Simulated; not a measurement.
# Sc2Au2Si2, PBE: a self-consistent calculation at fixed positions

Program: an electronic-structure code (development build), plane waves with its own PAW datasets. The cell is a slab in vacuum. It was generated, and needn't be a real material.

## Input

Lengths are in Å, energies in eV and positions fractional. Keys for the starting density, mixing and convergence are left out.

```yaml
crystal:
  lattice:
    - [4.266765, 0.0, 0.0]
    - [0.051336, -6.923641, 0.0]
    - [0.0, 0.0, 16.100351]
  atoms:
    - { symbol: Sc, position: [0.684375, 0.504203, 0.134371] }
    - { symbol: Au, position: [0.24326, 0.216227, 0.196063] }
    - { symbol: Au, position: [0.214616, 0.803178, 0.185172] }
    - { symbol: Sc, position: [0.741611, 0.989432, 0.113611] }
    - { symbol: Si, position: [0.16025, 0.324114, 0.029514] }
    - { symbol: Si, position: [0.276879, 0.696755, 0.048073] }
kpoints:
  mp_grid: { grid: [4, 3, 1], shift: [0.0, 0.0, 0.0] }
magnetization:
  spin_polarized: false
scf:
  occupations: { method: fermi_dirac }
  lower_state_search: "off"
hamiltonian:
  pseudopotentials: { kind: paw }
  xc: pbe
basis:
  ecutwfc: 420
```

## Result

- Free energy: -31840.1561 eV per cell, -5306.6927 eV per atom (its zero depends on the PAW datasets)
- Energy extrapolated to zero smearing: -31840.0473 eV per cell
- Valence electrons: 68
- k-points at the start of the run: 7
- Spin: not polarised

Electrons near each atom are the smooth valence density's integral over a sphere (radii in Å: Sc 1.40, Au 1.40, Si 1.40). The spheres may overlap, only waves up to 11 Å⁻¹ are summed, and the values aren't ionic charges.

| Atom | Electrons |
|---|---|
| Sc 1 | 9.43 |
| Au 2 | 17.77 |
| Au 3 | 17.95 |
| Sc 4 | 9.38 |
| Si 5 | 2.90 |
| Si 6 | 3.28 |

Long-wave Fourier components of the smooth valence density, as its integral over the cell times exp(-iG·r), in electrons:

| h k l | d, Å | Re | Im |
|---|---|---|---|
| 0 0 1 | 16.100 | 36.2 | -51.5 |
| 0 0 2 | 8.050 | -19.7 | -46.7 |
| 0 1 0 | 6.924 | 6.81 | 0.51 |
| 0 1 1 | 6.361 | 1.88 | -5.51 |
| 0 1 -1 | 6.361 | 1.85 | 8.64 |
| 0 0 3 | 5.367 | -37.0 | -2.17 |
| 0 1 2 | 5.249 | -3.38 | -3.11 |
| 0 1 -2 | 5.249 | -8.51 | 6.64 |
| 1 0 0 | 4.267 | 0.98 | -17.8 |
| 0 1 3 | 4.242 | -2.22 | 0.80 |
| 0 1 -3 | 4.242 | -10.2 | -4.07 |
| 1 0 1 | 4.124 | -17.4 | -4.35 |
| 1 0 -1 | 4.124 | 17.0 | -2.35 |
| 0 0 4 | 4.025 | -10.9 | 24.7 |

This state isn't known to be the ground state.
